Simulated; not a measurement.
# C2OF3H3, PBEsol: a self-consistent calculation at fixed positions

Program: an electronic-structure code (development build), plane waves with its own PAW datasets. The system is an isolated atom, molecule or cluster in a periodic box.

## Input

Lengths are in Å, energies in eV and positions fractional. Keys for the starting density, mixing and convergence are left out.

```yaml
crystal:
  lattice:
    - [11.636307, 0.0, 0.0]
    - [0.0, 13.247819, 0.0]
    - [0.0, 0.0, 12.829734]
  atoms:
    - { symbol: C, position: [0.529176873, 0.448332223, 0.419718472] }
    - { symbol: O, position: [0.535562924, 0.470940515, 0.52731872] }
    - { symbol: C, position: [0.49331267, 0.56831128, 0.542731124] }
    - { symbol: F, position: [0.587561992, 0.362267578, 0.400661662] }
    - { symbol: F, position: [0.420794309, 0.436313579, 0.388308654] }
    - { symbol: H, position: [0.56927992, 0.507539207, 0.374072867] }
    - { symbol: H, position: [0.484717921, 0.580861123, 0.625927133] }
    - { symbol: H, position: [0.412438008, 0.578520162, 0.505858502] }
    - { symbol: F, position: [0.567283234, 0.637732422, 0.5044754] }
kpoints:
  mp_grid: { grid: [1, 1, 1], shift: [0.0, 0.0, 0.0] }
magnetization:
  spin_polarized: false
scf:
  occupations: { method: fermi_dirac }
  lower_state_search: "off"
hamiltonian:
  pseudopotentials: { kind: paw }
  xc: pbesol
basis:
  ecutwfc: 420
```

## Result

- Free energy: -3500.7033 eV per cell, -388.9670 eV per atom (its zero depends on the PAW datasets)
- Energy extrapolated to zero smearing: -3500.7033 eV per cell
- Valence electrons: 38
- k-points at the start of the run: 1
- Spin: not polarised

Electrons near each atom are the smooth valence density's integral over a sphere (radii in Å: C 1.06, O 0.95, F 0.96, H 0.66). The spheres may overlap, only waves up to 11 Å⁻¹ are summed, and the values aren't ionic charges.

| Atom | Electrons |
|---|---|
| C 1 | 5.55 |
| O 2 | 5.99 |
| C 3 | 5.22 |
| F 4 | 6.84 |
| F 5 | 6.86 |
| H 6 | 0.90 |
| H 7 | 0.89 |
| H 8 | 0.93 |
| F 9 | 6.85 |

Long-wave Fourier components of the smooth valence density, as its integral over the cell times exp(-iG·r), in electrons:

| h k l | d, Å | Re | Im |
|---|---|---|---|
| 0 1 0 | 13.248 | -30.9 | -2.52 |
| 0 0 1 | 12.830 | -33.0 | -8.10 |
| 1 0 0 | 11.636 | -34.1 | 4.86 |
| 0 1 1 | 9.216 | 20.8 | 7.24 |
| 0 1 -1 | 9.216 | 32.8 | -5.48 |
| 1 1 0 | 8.743 | 27.9 | -0.93 |
| 1 -1 0 | 8.743 | 27.8 | -4.64 |
| 1 0 1 | 8.619 | 30.1 | 2.07 |
| 1 0 -1 | 8.619 | 29.4 | -11.5 |
| 1 1 1 | 7.225 | -18.6 | -3.78 |
| 1 1 -1 | 7.225 | -29.4 | 8.48 |
| 1 -1 1 | 7.225 | -29.4 | -1.19 |
| 1 -1 -1 | 7.225 | -19.5 | 7.82 |
| 0 2 0 | 6.624 | 14.5 | 4.76 |

This state isn't known to be the ground state.
